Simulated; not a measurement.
# Fe6Ge6Nb, a composed functional: a self-consistent calculation at fixed positions

Program: an electronic-structure code (development build), plane waves with its own PAW datasets. The cell is disordered. It was generated, and needn't be a real material.

## Input

Lengths are in Å, energies in eV and positions fractional. Keys for the starting density, mixing and convergence are left out.

```yaml
crystal:
  lattice:
    - [4.858494, -0.611083, 0.312682]
    - [0.406606, 5.775316, 0.631472]
    - [-0.442405, -0.414479, 6.135892]
  atoms:
    - { symbol: Fe, position: [0.25065, 0.20261, 0.221765] }
    - { symbol: Fe, position: [0.099177, 0.825346, 0.325956] }
    - { symbol: Fe, position: [0.930818, 0.45159, 0.360311] }
    - { symbol: Fe, position: [0.405419, 0.571972, 0.090532] }
    - { symbol: Fe, position: [0.876387, 0.680903, 0.004288] }
    - { symbol: Fe, position: [0.235862, 0.699475, 0.68701] }
    - { symbol: Ge, position: [0.655318, 0.688424, 0.532018] }
    - { symbol: Ge, position: [0.976794, 0.37006, 0.719657] }
    - { symbol: Ge, position: [0.830824, 0.07972, 0.500294] }
    - { symbol: Ge, position: [0.503293, 0.38185, 0.739033] }
    - { symbol: Nb, position: [0.753766, 0.22603, 0.054634] }
    - { symbol: Ge, position: [0.551731, 0.905174, 0.252336] }
    - { symbol: Ge, position: [0.061845, 0.012161, 0.818677] }
kpoints:
  mp_grid: { grid: [4, 3, 3], shift: [0.5, 0.0, 0.5] }
magnetization:
  spin_polarized: false
scf:
  occupations: { method: methfessel_paxton, width: 0.15 }
  lower_state_search: "off"
hamiltonian:
  pseudopotentials: { kind: paw }
  xc: { exchange: pbe, correlation: lda }
basis:
  ecutwfc: 420
```

## Result

- Free energy: -57616.0177 eV per cell, -4432.0014 eV per atom (its zero depends on the PAW datasets)
- Energy extrapolated to zero smearing: -57616.0156 eV per cell
- Valence electrons: 193
- k-points at the start of the run: 18
- Spin: not polarised

Electrons near each atom are the smooth valence density's integral over a sphere (radii in Å: Fe 1.40, Ge 1.40, Nb 1.40). The spheres may overlap, only waves up to 11 Å⁻¹ are summed, and the values aren't ionic charges.

| Atom | Electrons |
|---|---|
| Fe 1 | 15.98 |
| Fe 2 | 16.27 |
| Fe 3 | 16.43 |
| Fe 4 | 15.90 |
| Fe 5 | 15.94 |
| Fe 6 | 16.30 |
| Ge 7 | 13.82 |
| Ge 8 | 14.09 |
| Ge 9 | 13.82 |
| Ge 10 | 13.59 |
| Nb 11 | 11.92 |
| Ge 12 | 14.02 |
| Ge 13 | 13.72 |

Long-wave Fourier components of the smooth valence density, as its integral over the cell times exp(-iG·r), in electrons:

| h k l | d, Å | Re | Im |
|---|---|---|---|
| 0 0 1 | 6.162 | -4.87 | -10.9 |
| 0 1 0 | 5.814 | -13.8 | 11.5 |
| 1 0 0 | 4.901 | 22.6 | 3.29 |
| 0 1 1 | 4.307 | -1.54 | -18.0 |
| 0 1 -1 | 4.154 | -10.2 | 8.24 |
| 1 0 1 | 3.840 | -9.04 | -0.49 |
| 1 -1 0 | 3.838 | 1.09 | 2.91 |
| 1 0 -1 | 3.831 | -8.23 | -13.0 |
| 1 1 0 | 3.662 | 14.7 | -6.78 |
| 1 -1 -1 | 3.291 | 13.5 | -15.2 |
| 1 -1 1 | 3.226 | 11.7 | -6.74 |
| 1 1 1 | 3.183 | -1.68 | 37.6 |
| 1 1 -1 | 3.115 | 4.73 | -19.9 |
| 0 0 2 | 3.081 | -22.3 | -8.18 |

This state isn't known to be the ground state.
